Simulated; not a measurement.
# S6La6B2C2, a composed functional: a self-consistent calculation at fixed positions

Program: an electronic-structure code (development build), plane waves with its own PAW datasets. The cell is a known structure type with other elements put in, at an estimated volume, with no exact symmetry. It was generated, and needn't be a real material.

## Input

Lengths are in Å, energies in eV and positions fractional. Keys for the starting density, mixing and convergence are left out.

```yaml
crystal:
  lattice:
    - [7.60608292, 0.06252005, 0.02334994]
    - [0.02958685, 3.92627036, 0.0063521]
    - [-1.93988702, 0.00199887, 10.44493122]
  atoms:
    - { symbol: S, position: [0.653548, 0.683835, 0.616878] }
    - { symbol: S, position: [0.326943, 0.198183, 0.409085] }
    - { symbol: La, position: [0.278255, 0.717795, 0.586662] }
    - { symbol: La, position: [0.698144, 0.212322, 0.398157] }
    - { symbol: S, position: [0.097925, 0.232354, 0.129347] }
    - { symbol: S, position: [0.909979, 0.780865, 0.892794] }
    - { symbol: La, position: [0.597647, 0.294297, 0.781209] }
    - { symbol: La, position: [0.399235, 0.77557, 0.180828] }
    - { symbol: S, position: [0.022926, 0.277427, 0.62585] }
    - { symbol: S, position: [0.947277, 0.811508, 0.368751] }
    - { symbol: La, position: [0.20995, 0.231386, 0.905425] }
    - { symbol: La, position: [0.781367, 0.749003, 0.115835] }
    - { symbol: B, position: [0.538376, 0.246045, 0.026356] }
    - { symbol: B, position: [0.465581, 0.740772, 0.955347] }
    - { symbol: C, position: [0.392927, 0.743467, 0.828371] }
    - { symbol: C, position: [0.597186, 0.272392, 0.182983] }
kpoints:
  mp_grid: { grid: [3, 5, 2], shift: [0.0, 0.5, 0.5] }
magnetization:
  spin_polarized: false
scf:
  occupations: { method: fermi_dirac, width: 0.0859 }
  lower_state_search: "off"
hamiltonian:
  pseudopotentials: { kind: paw }
  xc: { exchange: rpbe, correlation: pbe }
total_charge: 2
basis:
  ecutwfc: 420
```

## Result

- Free energy: -43844.3067 eV per cell, -2740.2692 eV per atom (its zero depends on the PAW datasets)
- Energy extrapolated to zero smearing: -43844.1900 eV per cell
- Valence electrons: 114
- k-points at the start of the run: 15
- Spin: not polarised

Electrons near each atom are the smooth valence density's integral over a sphere (radii in Å: S 1.32, La 1.40, B 1.15, C 1.06). The spheres may overlap, only waves up to 11 Å⁻¹ are summed, and the values aren't ionic charges.

| Atom | Electrons |
|---|---|
| S 1 | 5.45 |
| S 2 | 5.28 |
| La 3 | 8.29 |
| La 4 | 8.40 |
| S 5 | 5.28 |
| S 6 | 5.24 |
| La 7 | 8.40 |
| La 8 | 8.36 |
| S 9 | 5.19 |
| S 10 | 5.33 |
| La 11 | 8.32 |
| La 12 | 8.35 |
| B 13 | 2.95 |
| B 14 | 3.54 |
| C 15 | 4.13 |
| C 16 | 3.97 |

Long-wave Fourier components of the smooth valence density, as its integral over the cell times exp(-iG·r), in electrons:

| h k l | d, Å | Re | Im |
|---|---|---|---|
| 0 0 1 | 10.451 | 5.71 | -0.87 |
| 1 0 0 | 7.482 | -12.6 | -0.04 |
| 1 0 -1 | 6.678 | -8.57 | -0.32 |
| 1 0 1 | 5.624 | 4.62 | -1.62 |
| 0 0 2 | 5.225 | 0.19 | -2.56 |
| 1 0 -2 | 4.698 | 7.21 | -6.03 |
| 1 0 2 | 3.963 | 6.15 | -3.09 |
| 0 1 0 | 3.926 | 1.16 | -0.11 |
| 2 0 -1 | 3.742 | -0.63 | -0.36 |
| 2 0 0 | 3.741 | -5.21 | -1.24 |
| 0 1 1 | 3.679 | 1.34 | -4.28 |
| 0 1 -1 | 3.671 | 0.00 | 7.49 |
| 1 1 0 | 3.500 | 1.82 | -1.35 |
| 0 0 3 | 3.484 | -9.05 | -0.24 |

This state isn't known to be the ground state.
